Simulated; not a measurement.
# RuAl, r2SCAN: a self-consistent calculation at fixed positions

Program: an electronic-structure code (development build), plane waves with its own PAW datasets. The cell matches entry 1527371 of the Crystallography Open Database, at 1.025 times its volume per atom.

## Input

Lengths are in Å, energies in eV and positions fractional. Keys for the starting density, mixing and convergence are left out.

```yaml
crystal:
  lattice:
    - [3.016225, 0.0, 0.0]
    - [0.0, 3.016225, 0.0]
    - [0.0, 0.0, 3.016225]
  atoms:
    - { symbol: Ru, position: [0.5, 0.5, 0.5] }
    - { symbol: Al, position: [0.0, 0.0, 0.0] }
kpoints:
  mp_grid: { grid: [6, 6, 6], shift: [0.0, 0.0, 0.0] }
magnetization:
  spin_polarized: false
scf:
  occupations: { method: fermi_dirac }
  lower_state_search: "off"
hamiltonian:
  pseudopotentials: { kind: paw }
  xc: r2scan
basis:
  ecutwfc: 500
```

## Result

- Free energy: -6432.5401 eV per cell, -3216.2700 eV per atom (its zero depends on the PAW datasets)
- Energy extrapolated to zero smearing: -6432.5119 eV per cell
- Valence electrons: 19
- k-points at the start of the run: 20
- Spin: not polarised

Electrons near each atom are the smooth valence density's integral over a sphere (radii in Å: Ru 1.40, Al 1.40). The spheres may overlap, only waves up to 11 Å⁻¹ are summed, and the values aren't ionic charges.

| Atom | Electrons |
|---|---|
| Ru 1 | 15.35 |
| Al 2 | 2.56 |

Long-wave Fourier components of the smooth valence density, as its integral over the cell times exp(-iG·r), in electrons:

| h k l | d, Å | Re | Im |
|---|---|---|---|
| 0 0 1 | 3.016 | -9.21 | 0.00 |
| 0 1 0 | 3.016 | -9.21 | 0.00 |
| 1 0 0 | 3.016 | -9.21 | 0.00 |
| 0 1 1 | 2.133 | 6.27 | 0.00 |
| 0 1 -1 | 2.133 | 6.27 | 0.00 |
| 1 0 1 | 2.133 | 6.27 | 0.00 |
| 1 0 -1 | 2.133 | 6.27 | 0.00 |
| 1 1 0 | 2.133 | 6.27 | 0.00 |
| 1 -1 0 | 2.133 | 6.27 | 0.00 |
| 1 1 1 | 1.741 | -4.62 | 0.00 |
| 1 1 -1 | 1.741 | -4.62 | 0.00 |
| 1 -1 1 | 1.741 | -4.62 | 0.00 |
| 1 -1 -1 | 1.741 | -4.62 | 0.00 |
| 0 0 2 | 1.508 | 2.99 | 0.00 |

This state isn't known to be the ground state.
